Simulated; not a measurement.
# K4La4Ti4O16, r2SCAN +U: a self-consistent calculation at fixed positions

Program: an electronic-structure code (development build), plane waves with its own PAW datasets. The cell is disordered. It was generated, and needn't be a real material.

## Input

Lengths are in Å, energies in eV and positions fractional. Keys for the starting density, mixing and convergence are left out.

```yaml
crystal:
  lattice:
    - [7.713617, -0.17597, 0.197177]
    - [-0.075553, 7.547464, -0.575816]
    - [1.839375, 0.54777, 7.066649]
  atoms:
    - { symbol: K, position: [0.175338, 0.134656, 0.082354] }
    - { symbol: K, position: [0.886782, 0.9122, 0.915655] }
    - { symbol: K, position: [0.698515, 0.020641, 0.590858] }
    - { symbol: K, position: [0.857762, 0.367508, 0.339579] }
    - { symbol: La, position: [0.401518, 0.327065, 0.686658] }
    - { symbol: La, position: [0.133195, 0.585726, 0.988688] }
    - { symbol: La, position: [0.496249, 0.542574, 0.280981] }
    - { symbol: La, position: [0.943082, 0.313968, 0.746917] }
    - { symbol: Ti, position: [0.831592, 0.752141, 0.295015] }
    - { symbol: Ti, position: [0.054386, 0.852794, 0.509297] }
    - { symbol: Ti, position: [0.575082, 0.179701, 0.97361] }
    - { symbol: Ti, position: [0.409475, 0.9386, 0.403909] }
    - { symbol: O, position: [0.618383, 0.838256, 0.168609] }
    - { symbol: O, position: [0.475126, 0.778224, 0.630162] }
    - { symbol: O, position: [0.205673, 0.108707, 0.577297] }
    - { symbol: O, position: [0.137825, 0.832886, 0.202526] }
    - { symbol: O, position: [0.278525, 0.876466, 0.889707] }
    - { symbol: O, position: [0.198476, 0.661416, 0.305878] }
    - { symbol: O, position: [0.726967, 0.573697, 0.597651] }
    - { symbol: O, position: [0.934943, 0.638157, 0.728208] }
    - { symbol: O, position: [0.373391, 0.401774, 0.038441] }
    - { symbol: O, position: [0.354992, 0.003648, 0.70433] }
    - { symbol: O, position: [0.463888, 0.568567, 0.894384] }
    - { symbol: O, position: [0.642183, 0.078496, 0.221742] }
    - { symbol: O, position: [0.55501, 0.810486, 0.84238] }
    - { symbol: O, position: [0.036191, 0.566672, 0.484244] }
    - { symbol: O, position: [0.178062, 0.407384, 0.447747] }
    - { symbol: O, position: [0.853942, 0.072768, 0.209817] }
kpoints:
  mp_grid: { grid: [3, 3, 3], shift: [0.5, 0.0, 0.5] }
magnetization:
  spin_polarized: false
scf:
  occupations: { method: fermi_dirac }
  lower_state_search: "off"
hamiltonian:
  pseudopotentials: { kind: paw }
  xc: r2scan
  hubbard:
    projectors: all-electron-ortho-atomic
    sites: [{ species: Ti, l: d, u_eff: 3.03 }]
basis:
  ecutwfc: 500
```

## Result

- Free energy: -50301.5667 eV per cell, -1796.4845 eV per atom (its zero depends on the PAW datasets)
- Energy extrapolated to zero smearing: -50301.3321 eV per cell
- Valence electrons: 224
- k-points at the start of the run: 14
- Spin: not polarised

Electrons near each atom are the smooth valence density's integral over a sphere (radii in Å: K 1.40, La 1.40, Ti 1.40, O 0.95). The spheres may overlap, only waves up to 11 Å⁻¹ are summed, and the values aren't ionic charges.

| Atom | Electrons |
|---|---|
| K 1 | 8.07 |
| K 2 | 8.06 |
| K 3 | 8.14 |
| K 4 | 8.09 |
| La 5 | 8.36 |
| La 6 | 8.35 |
| La 7 | 8.27 |
| La 8 | 8.33 |
| Ti 9 | 10.75 |
| Ti 10 | 10.89 |
| Ti 11 | 10.73 |
| Ti 12 | 10.88 |
| O 13 | 5.66 |
| O 14 | 5.45 |
| O 15 | 5.62 |
| O 16 | 5.63 |
| O 17 | 5.52 |
| O 18 | 5.65 |
| O 19 | 5.43 |
| O 20 | 5.57 |
| O 21 | 5.69 |
| O 22 | 5.60 |
| O 23 | 5.48 |
| O 24 | 5.60 |
| O 25 | 5.36 |
| O 26 | 5.61 |
| O 27 | 5.57 |
| O 28 | 5.59 |

Eigenvalues of the Hubbard occupation matrices (for one spin):

- Ti 9 3d: 0.07 0.10 0.17 0.30 0.69
- Ti 10 3d: 0.09 0.13 0.15 0.21 0.72
- Ti 11 3d: 0.04 0.08 0.12 0.30 0.78
- Ti 12 3d: 0.10 0.12 0.13 0.24 0.67

Long-wave Fourier components of the smooth valence density, as its integral over the cell times exp(-iG·r), in electrons:

| h k l | d, Å | Re | Im |
|---|---|---|---|
| 0 1 0 | 7.565 | 13.2 | 21.9 |
| 1 0 0 | 7.418 | -3.04 | -7.48 |
| 0 0 1 | 7.042 | -10.1 | -4.56 |
| 1 0 1 | 5.993 | -6.77 | -8.14 |
| 1 -1 0 | 5.394 | -9.14 | -2.30 |
| 1 1 0 | 5.205 | -10.5 | 13.1 |
| 0 1 1 | 5.176 | 11.4 | -12.5 |
| 0 1 -1 | 5.133 | -7.11 | -9.32 |
| 1 -1 1 | 4.748 | 14.7 | 10.9 |
| 1 1 1 | 4.649 | 26.9 | 8.13 |
| 1 0 -1 | 4.525 | -20.0 | 7.71 |
| 1 -1 -1 | 3.931 | 3.07 | 8.58 |
| 1 1 -1 | 3.838 | 1.89 | 23.9 |
| 0 2 0 | 3.783 | 5.98 | 6.45 |

This state isn't known to be the ground state.
